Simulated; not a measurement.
# SiHg, PBE: a self-consistent calculation at fixed positions

Program: an electronic-structure code (development build), plane waves with its own PAW datasets. The cell is a known structure type with other elements put in, at an estimated volume. It was generated, and needn't be a real material.

## Input

Lengths are in Å, energies in eV and positions fractional. Keys for the starting density, mixing and convergence are left out.

```yaml
crystal:
  lattice:
    - [3.385694, 0.0, 0.0]
    - [0.0, 3.385694, 0.0]
    - [0.0, 0.0, 3.385694]
  atoms:
    - { symbol: Si, position: [0.0, 0.0, 0.0] }
    - { symbol: Hg, position: [0.5, 0.5, 0.5] }
kpoints:
  mp_grid: { grid: [5, 5, 5], shift: [0.5, 0.5, 0.5] }
magnetization:
  spin_polarized: false
scf:
  occupations: { method: fermi_dirac, width: 0.087 }
  lower_state_search: "off"
hamiltonian:
  pseudopotentials: { kind: paw }
  xc: pbe
basis:
  ecutwfc: 420
```

## Result

- Free energy: -14447.9393 eV per cell, -7223.9697 eV per atom (its zero depends on the PAW datasets)
- Energy extrapolated to zero smearing: -14447.9225 eV per cell
- Valence electrons: 24
- k-points at the start of the run: 10
- Spin: not polarised

Electrons near each atom are the smooth valence density's integral over a sphere (radii in Å: Si 1.40, Hg 1.40). The spheres may overlap, only waves up to 11 Å⁻¹ are summed, and the values aren't ionic charges.

| Atom | Electrons |
|---|---|
| Si 1 | 2.93 |
| Hg 2 | 18.65 |

Long-wave Fourier components of the smooth valence density, as its integral over the cell times exp(-iG·r), in electrons:

| h k l | d, Å | Re | Im |
|---|---|---|---|
| 0 0 1 | 3.386 | -12.3 | 0.00 |
| 0 1 0 | 3.386 | -12.3 | 0.00 |
| 1 0 0 | 3.386 | -12.3 | 0.00 |
| 0 1 1 | 2.394 | 10.3 | 0.00 |
| 0 1 -1 | 2.394 | 10.3 | 0.00 |
| 1 0 1 | 2.394 | 10.3 | 0.00 |
| 1 0 -1 | 2.394 | 10.3 | 0.00 |
| 1 1 0 | 2.394 | 10.3 | 0.00 |
| 1 -1 0 | 2.394 | 10.3 | 0.00 |
| 1 1 1 | 1.955 | -7.45 | 0.00 |
| 1 1 -1 | 1.955 | -7.45 | 0.00 |
| 1 -1 1 | 1.955 | -7.45 | 0.00 |
| 1 -1 -1 | 1.955 | -7.45 | 0.00 |
| 0 0 2 | 1.693 | 5.57 | 0.00 |

This state isn't known to be the ground state.
